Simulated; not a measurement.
# As2CuLa, a composed functional: a self-consistent calculation at fixed positions

Program: an electronic-structure code (development build), plane waves with its own PAW datasets. The cell is a known structure type with other elements put in, at an estimated volume. It was generated, and needn't be a real material.

## Input

Lengths are in Å, energies in eV and positions fractional. Keys for the starting density, mixing and convergence are left out.

```yaml
crystal:
  lattice:
    - [0.0, 3.834227, 3.834227]
    - [3.834227, 0.0, 3.834227]
    - [3.834227, 3.834227, 0.0]
  atoms:
    - { symbol: As, position: [0.25, 0.25, 0.25] }
    - { symbol: As, position: [0.75, 0.75, 0.75] }
    - { symbol: Cu, position: [0.5, 0.5, 0.5] }
    - { symbol: La, position: [0.0, 0.0, 0.0] }
kpoints:
  mp_grid: { grid: [2, 2, 2], shift: [0, 0, 0] }
magnetization:
  spin_polarized: false
scf:
  occupations: { method: fermi_dirac }
hamiltonian:
  pseudopotentials: { kind: paw }
  xc:
    exchange: pbe
    correlation: pbe
    exx: { coeff: 0.338, omega: 0.161 }
basis:
  ecutwfc: 420
```

## Result

The hybrid ran on the mesh above. Its free energy and density were then corrected to a 4×4×4 mesh, by adding the change that a PBE run showed between the two meshes.

- Free energy: -22595.9482 eV per cell, -5648.9871 eV per atom (its zero depends on the PAW datasets)
- Valence electrons: 60
- k-points at the start of the run: 3
- Spin: not polarised

Electrons near each atom are the smooth valence density's integral over a sphere (radii in Å: As 1.40, Cu 1.40, La 1.40). The spheres may overlap, only waves up to 11 Å⁻¹ are summed, and the values aren't ionic charges.

| Atom | Electrons |
|---|---|
| As 1 | 13.74 |
| As 2 | 13.74 |
| Cu 3 | 17.98 |
| La 4 | 7.98 |

Long-wave Fourier components of the smooth valence density, as the integral over the cell of the density times exp(-iG·r), in electrons:

| h k l | d, Å | Re | Im |
|---|---|---|---|
| 0 1 0 | 4.427 | -10.2 | 0.00 |
| 1 0 0 | 4.427 | -10.2 | 0.00 |
| 0 0 1 | 4.427 | -10.2 | 0.00 |
| 1 1 1 | 4.427 | -10.2 | 0.00 |
| 1 1 0 | 3.834 | -1.61 | 0.00 |
| 0 1 1 | 3.834 | -1.61 | 0.00 |
| 1 0 1 | 3.834 | -1.61 | 0.00 |
| 1 -1 0 | 2.711 | 35.8 | 0.00 |
| 0 1 -1 | 2.711 | 35.8 | 0.00 |
| 1 0 -1 | 2.711 | 35.8 | 0.00 |
| 1 2 1 | 2.711 | 35.8 | 0.00 |
| 2 1 1 | 2.711 | 35.8 | 0.00 |
| 1 1 2 | 2.711 | 35.8 | 0.00 |
| 0 2 1 | 2.312 | -10.5 | 0.00 |

This state isn't known to be the ground state.
